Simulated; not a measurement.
# Cl8Rb2Ir2, PBE: a self-consistent calculation at fixed positions

Program: an electronic-structure code (development build), plane waves with its own PAW datasets. The cell is a known structure type with other elements put in, at an estimated volume. It was generated, and needn't be a real material.

## Input

Lengths are in Å, energies in eV and positions fractional. Keys for the starting density, mixing and convergence are left out.

```yaml
crystal:
  lattice:
    - [0.0, 5.792287, 0.0]
    - [1.320655, -2.896144, 5.995763]
    - [9.57857, 0.0, 0.0]
  atoms:
    - { symbol: Cl, position: [0.313, 0.0374, 0.1446] }
    - { symbol: Cl, position: [0.7756, 0.9626, 0.3554] }
    - { symbol: Cl, position: [0.687, 0.9626, 0.8554] }
    - { symbol: Cl, position: [0.2244, 0.0374, 0.6446] }
    - { symbol: Rb, position: [0.7263, 0.5, 0.75] }
    - { symbol: Rb, position: [0.2737, 0.5, 0.25] }
    - { symbol: Cl, position: [0.1645, 0.371, 0.9306] }
    - { symbol: Cl, position: [0.2935, 0.629, 0.5694] }
    - { symbol: Cl, position: [0.8355, 0.629, 0.0694] }
    - { symbol: Cl, position: [0.7065, 0.371, 0.4306] }
    - { symbol: Ir, position: [0.0, 0.0, 0.0] }
    - { symbol: Ir, position: [0.5, 0.0, 0.5] }
kpoints:
  mp_grid: { grid: [4, 3, 2], shift: [0.5, 0.0, 0.5] }
magnetization:
  spin_polarized: false
scf:
  occupations: { method: methfessel_paxton, width: 0.157 }
  lower_state_search: "off"
hamiltonian:
  pseudopotentials: { kind: paw }
  xc: pbe
basis:
  ecutwfc: 420
```

## Result

- Free energy: -39049.9730 eV per cell, -3254.1644 eV per atom (its zero depends on the PAW datasets)
- Energy extrapolated to zero smearing: -39049.9528 eV per cell
- Valence electrons: 108
- k-points at the start of the run: 12
- Spin: not polarised

Electrons near each atom are the smooth valence density's integral over a sphere (radii in Å: Cl 1.28, Rb 1.40, Ir 1.40). The spheres may overlap, only waves up to 11 Å⁻¹ are summed, and the values aren't ionic charges.

| Atom | Electrons |
|---|---|
| Cl 1 | 6.26 |
| Cl 2 | 6.26 |
| Cl 3 | 6.26 |
| Cl 4 | 6.26 |
| Rb 5 | 7.45 |
| Rb 6 | 7.45 |
| Cl 7 | 6.29 |
| Cl 8 | 6.29 |
| Cl 9 | 6.29 |
| Cl 10 | 6.29 |
| Ir 11 | 16.11 |
| Ir 12 | 16.11 |

Long-wave Fourier components of the smooth valence density, as its integral over the cell times exp(-iG·r), in electrons:

| h k l | d, Å | Re | Im |
|---|---|---|---|
| 0 1 0 | 5.996 | 21.7 | 0.00 |
| 1 -1 0 | 5.216 | 1.78 | 0.00 |
| 1 0 0 | 5.216 | -1.78 | 0.00 |
| 1 0 1 | 4.748 | 27.0 | 0.00 |
| 1 -1 -1 | 4.748 | 27.0 | 0.00 |
| 0 0 2 | 4.677 | 22.6 | 0.00 |
| 1 0 -1 | 4.384 | 33.0 | 0.00 |
| 1 -1 1 | 4.384 | 33.0 | 0.00 |
| 0 1 2 | 4.146 | 29.6 | 0.00 |
| 1 0 2 | 3.656 | -13.5 | 0.00 |
| 1 -1 -2 | 3.656 | 13.5 | 0.00 |
| 0 1 -2 | 3.354 | 15.0 | 0.00 |
| 1 -1 2 | 3.331 | -18.3 | 0.00 |
| 1 0 -2 | 3.331 | 18.3 | 0.00 |

This state isn't known to be the ground state.
